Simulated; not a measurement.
# Sr4Al4Ge2, BLYP with spin-orbit coupling: a self-consistent calculation at fixed positions

Program: an electronic-structure code (development build), plane waves with its own PAW datasets. The cell is a known structure type with other elements put in, at an estimated volume. It was generated, and needn't be a real material.

## Input

Lengths are in Å, energies in eV and positions fractional. Keys for the starting density, mixing and convergence are left out.

```yaml
crystal:
  lattice:
    - [-5.225239, 0.0, 3.032289]
    - [5.225239, 0.0, 3.032289]
    - [0.0, 7.818115, 3.032289]
  atoms:
    - { symbol: Sr, position: [0.30638, 0.6416, 0.09872] }
    - { symbol: Sr, position: [0.74032, 0.4051, 0.90128] }
    - { symbol: Sr, position: [0.3916, 0.55638, 0.59872] }
    - { symbol: Sr, position: [0.1551, 0.99032, 0.40128] }
    - { symbol: Al, position: [0.74642, 0.069, 0.24458] }
    - { symbol: Al, position: [0.31358, 0.991, 0.75542] }
    - { symbol: Al, position: [0.819, 0.99642, 0.74458] }
    - { symbol: Al, position: [0.741, 0.56358, 0.25542] }
    - { symbol: Ge, position: [0.0, 0.0, 0.0] }
    - { symbol: Ge, position: [0.75, 0.25, 0.5] }
kpoints:
  mp_grid: { grid: [4, 4, 3], shift: [0.0, 0.0, 0.0] }
magnetization:
  noncollinear: true
  spin_orbit: true
scf:
  occupations: { method: fermi_dirac }
hamiltonian:
  pseudopotentials: { kind: paw_fr }
  xc: blyp
basis:
  ecutwfc: 420
```

## Result

- Free energy: -25003.5291 eV per cell, -2500.3529 eV per atom (its zero depends on the PAW datasets)
- Energy extrapolated to zero smearing: -25003.4276 eV per cell
- Valence electrons: 80
- k-points at the start of the run: 17
- Spin: spinor wavefunctions, with every site's spin moment under 0.01 μB

Electrons near each atom are the smooth valence density's integral over a sphere (radii in Å: Sr 1.40, Al 1.40, Ge 1.40). The spheres may overlap, only waves up to 11 Å⁻¹ are summed, and the values aren't ionic charges.

| Atom | Electrons |
|---|---|
| Sr 1 | 8.13 |
| Sr 2 | 8.13 |
| Sr 3 | 8.13 |
| Sr 4 | 8.13 |
| Al 5 | 2.17 |
| Al 6 | 2.17 |
| Al 7 | 2.17 |
| Al 8 | 2.17 |
| Ge 9 | 13.10 |
| Ge 10 | 13.10 |

Long-wave Fourier components of the smooth valence density, as its integral over the cell times exp(-iG·r), in electrons:

| h k l | d, Å | Re | Im |
|---|---|---|---|
| 0 1 0 | 4.973 | 5.51 | -7.40 |
| 0 1 1 | 4.973 | 7.40 | 5.51 |
| 1 0 0 | 4.973 | 7.40 | 5.51 |
| 1 0 1 | 4.973 | 5.51 | -7.40 |
| 1 -1 1 | 4.344 | 12.1 | 0.00 |
| 1 -1 -1 | 4.344 | 12.1 | 0.00 |
| 0 0 2 | 3.909 | 25.1 | 0.00 |
| 0 1 -1 | 3.697 | 0.54 | 14.8 |
| 1 0 -1 | 3.697 | 14.8 | -0.54 |
| 0 1 2 | 3.697 | 14.8 | -0.54 |
| 1 0 2 | 3.697 | 0.54 | 14.8 |
| 1 -1 2 | 3.130 | 15.9 | 0.00 |
| 1 -1 -2 | 3.130 | -15.9 | 0.00 |
| 1 -2 0 | 2.966 | 18.8 | -16.2 |

This state isn't known to be the ground state.
